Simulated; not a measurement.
# Ni2Mn2, PBE: a self-consistent calculation at fixed positions

Program: an electronic-structure code (development build), plane waves with its own PAW datasets. The cell is strained, with displaced atoms. It was generated, and needn't be a real material.

## Input

Lengths are in Å, energies in eV and positions fractional. Keys for the starting density, mixing and convergence are left out.

```yaml
crystal:
  lattice:
    - [5.23913, -0.098144, -0.040836]
    - [-0.049072, 2.59201, 0.016755]
    - [-0.027302, 0.022404, 3.451208]
  atoms:
    - { symbol: Ni, position: [0.280285, 0.461503, 0.540163] }
    - { symbol: Ni, position: [0.772828, 0.463031, 0.478465] }
    - { symbol: Mn, position: [0.000487, 0.981711, 0.997802] }
    - { symbol: Mn, position: [0.542811, 0.024334, 0.989002] }
kpoints:
  mp_grid: { grid: [4, 7, 5], shift: [0.5, 0.0, 0.0] }
magnetization:
  spin_polarized: false
scf:
  occupations: { method: fermi_dirac }
  lower_state_search: "off"
hamiltonian:
  pseudopotentials: { kind: paw }
  xc: pbe
basis:
  ecutwfc: 420
```

## Result

- Free energy: -19476.2028 eV per cell, -4869.0507 eV per atom (its zero depends on the PAW datasets)
- Energy extrapolated to zero smearing: -19476.0629 eV per cell
- Valence electrons: 66
- k-points at the start of the run: 70
- Spin: not polarised

Electrons near each atom are the smooth valence density's integral over a sphere (radii in Å: Ni 1.38, Mn 1.40). The spheres may overlap, only waves up to 11 Å⁻¹ are summed, and the values aren't ionic charges.

| Atom | Electrons |
|---|---|
| Ni 1 | 17.83 |
| Ni 2 | 18.08 |
| Mn 3 | 14.81 |
| Mn 4 | 14.85 |

Long-wave Fourier components of the smooth valence density, as the integral over the cell of the density times exp(-iG·r), in electrons:

| h k l | d, Å | Re | Im |
|---|---|---|---|
| 1 0 0 | 5.236 | -0.28 | 3.58 |
| 0 0 1 | 3.451 | -5.83 | 2.61 |
| 1 0 -1 | 2.902 | -3.95 | 3.73 |
| 1 0 1 | 2.861 | 5.81 | 0.85 |
| 2 0 0 | 2.618 | -6.28 | 3.38 |
| 0 1 0 | 2.591 | -5.84 | -6.28 |
| 1 -1 0 | 2.357 | 0.62 | -0.24 |
| 1 1 0 | 2.288 | 1.13 | 4.48 |
| 2 0 -1 | 2.101 | 34.9 | -10.4 |
| 0 1 1 | 2.084 | 36.2 | 4.11 |
| 2 0 1 | 2.070 | 33.8 | -11.4 |
| 0 1 -1 | 2.059 | 35.1 | 5.18 |
| 1 -1 -1 | 1.963 | 3.25 | -0.72 |
| 1 -1 1 | 1.930 | -4.00 | 1.63 |

This state isn't known to be the ground state. Spin polarisation was switched off, and a magnetic state may lie much lower.
